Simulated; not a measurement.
# Y3Ga3Mg3, a composed functional: a self-consistent calculation at fixed positions

Program: an electronic-structure code (development build), plane waves with its own PAW datasets. The cell is strained, with displaced atoms. It was generated, and needn't be a real material.

## Input

Lengths are in Å, energies in eV and positions fractional. Keys for the starting density, mixing and convergence are left out.

```yaml
crystal:
  lattice:
    - [3.505309, 6.058643, 0.142447]
    - [-3.683436, 6.161484, 0.079039]
    - [0.038561, 0.077766, 4.34965]
  atoms:
    - { symbol: "Y", position: [0.567914, 0.432851, 0.492462] }
    - { symbol: "Y", position: [0.419705, 0.999883, 0.50024] }
    - { symbol: "Y", position: [0.998165, 0.573464, 0.498112] }
    - { symbol: Ga, position: [0.331831, 0.3386, 0.995791] }
    - { symbol: Ga, position: [0.670139, 0.667748, 0.002005] }
    - { symbol: Ga, position: [0.000424, 9.6e-05, 0.497596] }
    - { symbol: Mg, position: [0.252062, 0.751669, 0.99952] }
    - { symbol: Mg, position: [0.763117, 0.999018, 0.009137] }
    - { symbol: Mg, position: [0.996, 0.237353, 0.999648] }
kpoints:
  mp_grid: { grid: [2, 2, 3], shift: [0, 0, 0] }
magnetization:
  spin_polarized: false
scf:
  occupations: { method: fermi_dirac }
hamiltonian:
  pseudopotentials: { kind: paw }
  xc:
    exchange: pbe
    correlation: pbe
    exx: { coeff: 0.192, omega: 0.327 }
basis:
  ecutwfc: 420
```

## Result

The hybrid ran on the mesh above. Its free energy and density were then corrected to a 3×3×4 mesh, by adding the change that a PBE run showed between the two meshes.

- Free energy: -28678.2870 eV per cell, -3186.4763 eV per atom (its zero depends on the PAW datasets)
- Valence electrons: 102
- k-points at the start of the run: 8
- Spin: not polarised

Electrons near each atom are the smooth valence density's integral over a sphere (radii in Å: Y 1.40, Ga 1.40, Mg 1.40). The spheres may overlap, only waves up to 11 Å⁻¹ are summed, and the values aren't ionic charges.

| Atom | Electrons |
|---|---|
| Y 1 | 8.86 |
| Y 2 | 8.85 |
| Y 3 | 8.85 |
| Ga 4 | 12.20 |
| Ga 5 | 12.22 |
| Ga 6 | 12.18 |
| Mg 7 | 9.10 |
| Mg 8 | 9.07 |
| Mg 9 | 9.08 |

Long-wave Fourier components of the smooth valence density, as its integral over the cell times exp(-iG·r), in electrons:

| h k l | d, Å | Re | Im |
|---|---|---|---|
| 0 1 0 | 6.274 | 2.26 | 0.65 |
| 1 0 0 | 6.115 | 2.87 | -0.28 |
| 1 1 0 | 6.105 | 3.60 | -0.39 |
| 0 0 1 | 4.347 | 13.5 | -0.88 |
| 1 1 1 | 3.604 | -5.99 | 0.00 |
| 1 0 1 | 3.601 | -5.71 | 0.57 |
| 1 -1 0 | 3.593 | 16.7 | 4.97 |
| 1 2 0 | 3.587 | 16.1 | 2.38 |
| 0 1 1 | 3.577 | -6.59 | -0.27 |
| 0 1 -1 | 3.569 | -7.08 | 0.37 |
| 2 1 0 | 3.498 | 15.1 | -4.26 |
| 1 0 -1 | 3.487 | -7.48 | 0.66 |
| 1 1 -1 | 3.482 | -6.21 | 0.90 |
| 0 2 0 | 3.137 | 5.63 | -0.83 |

This state isn't known to be the ground state.
